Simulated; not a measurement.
# F11STa2Cs4Bi2, PBE: a self-consistent calculation at fixed positions

Program: an electronic-structure code (development build), plane waves with its own PAW datasets. The cell is a crystal's, with a point defect. It was generated, and needn't be a real material.

## Input

Lengths are in Å, energies in eV and positions fractional. Keys for the starting density, mixing and convergence are left out.

```yaml
crystal:
  lattice:
    - [-4.652277, 0.039115, 4.669258]
    - [4.79043, 0.019945, 4.807411]
    - [-0.01917, 9.514264, 0.05906]
  atoms:
    - { symbol: F, position: [0.256881, 0.721106, 0.534574] }
    - { symbol: F, position: [0.786263, 0.263584, 0.018226] }
    - { symbol: F, position: [0.009456, 0.01475, 0.226758] }
    - { symbol: F, position: [0.486662, 0.467738, 0.706477] }
    - { symbol: F, position: [0.25566, 0.74887, 0.992349] }
    - { symbol: F, position: [0.735718, 0.271545, 0.514501] }
    - { symbol: F, position: [0.995797, 0.990758, 0.778834] }
    - { symbol: F, position: [0.507738, 0.484474, 0.271122] }
    - { symbol: F, position: [0.264315, 0.192368, 0.987713] }
    - { symbol: S, position: [0.726701, 0.714089, 0.503698] }
    - { symbol: F, position: [0.265448, 0.24413, 0.506742] }
    - { symbol: F, position: [0.76273, 0.780267, 0.986187] }
    - { symbol: Ta, position: [0.018483, 0.012776, 0.489817] }
    - { symbol: Ta, position: [0.511794, 0.50807, 0.984877] }
    - { symbol: Cs, position: [0.017243, 0.503746, 0.239448] }
    - { symbol: Cs, position: [0.527667, 0.981356, 0.744674] }
    - { symbol: Cs, position: [0.048003, 0.504116, 0.732106] }
    - { symbol: Cs, position: [0.515932, 0.991488, 0.243093] }
    - { symbol: Bi, position: [0.021123, 0.984382, 0.007587] }
    - { symbol: Bi, position: [0.518092, 0.492191, 0.483744] }
kpoints:
  mp_grid: { grid: [3, 3, 2], shift: [0.0, 0.0, 0.5] }
magnetization:
  spin_polarized: false
scf:
  occupations: { method: fermi_dirac }
  lower_state_search: "off"
hamiltonian:
  pseudopotentials: { kind: paw }
  xc: pbe
basis:
  ecutwfc: 420
```

## Result

- Free energy: -77133.4408 eV per cell, -3856.6720 eV per atom (its zero depends on the PAW datasets)
- Energy extrapolated to zero smearing: -77133.0114 eV per cell
- Valence electrons: 175
- k-points at the start of the run: 9
- Spin: not polarised

Electrons near each atom are the smooth valence density's integral over a sphere (radii in Å: F 0.96, S 1.32, Ta 1.40, Cs 1.40, Bi 1.40). The spheres may overlap, only waves up to 11 Å⁻¹ are summed, and the values aren't ionic charges.

| Atom | Electrons |
|---|---|
| F 1 | 6.67 |
| F 2 | 6.65 |
| F 3 | 6.71 |
| F 4 | 6.70 |
| F 5 | 6.69 |
| F 6 | 6.71 |
| F 7 | 6.68 |
| F 8 | 6.73 |
| F 9 | 6.69 |
| S 10 | 5.83 |
| F 11 | 6.68 |
| F 12 | 6.68 |
| Ta 13 | 10.75 |
| Ta 14 | 10.72 |
| Cs 15 | 6.70 |
| Cs 16 | 6.71 |
| Cs 17 | 6.71 |
| Cs 18 | 6.70 |
| Bi 19 | 12.81 |
| Bi 20 | 13.40 |

Long-wave Fourier components of the smooth valence density, as its integral over the cell times exp(-iG·r), in electrons:

| h k l | d, Å | Re | Im |
|---|---|---|---|
| 0 0 1 | 9.514 | 0.47 | 1.37 |
| 0 1 0 | 6.787 | -0.17 | -1.74 |
| 1 0 0 | 6.591 | -1.50 | -3.76 |
| 0 1 1 | 5.540 | 11.5 | 5.00 |
| 0 1 -1 | 5.510 | 16.8 | 6.43 |
| 1 0 1 | 5.448 | 13.9 | -0.53 |
| 1 0 -1 | 5.388 | 8.17 | 2.10 |
| 0 0 2 | 4.757 | 43.0 | -3.22 |
| 1 1 0 | 4.737 | 46.4 | -2.03 |
| 1 -1 0 | 4.720 | 42.1 | -4.21 |
| 1 1 1 | 4.261 | -6.57 | -2.67 |
| 1 -1 1 | 4.235 | -0.89 | -1.36 |
| 1 -1 -1 | 4.221 | 2.25 | 1.20 |
| 1 1 -1 | 4.219 | 2.00 | -0.12 |

This state isn't known to be the ground state.
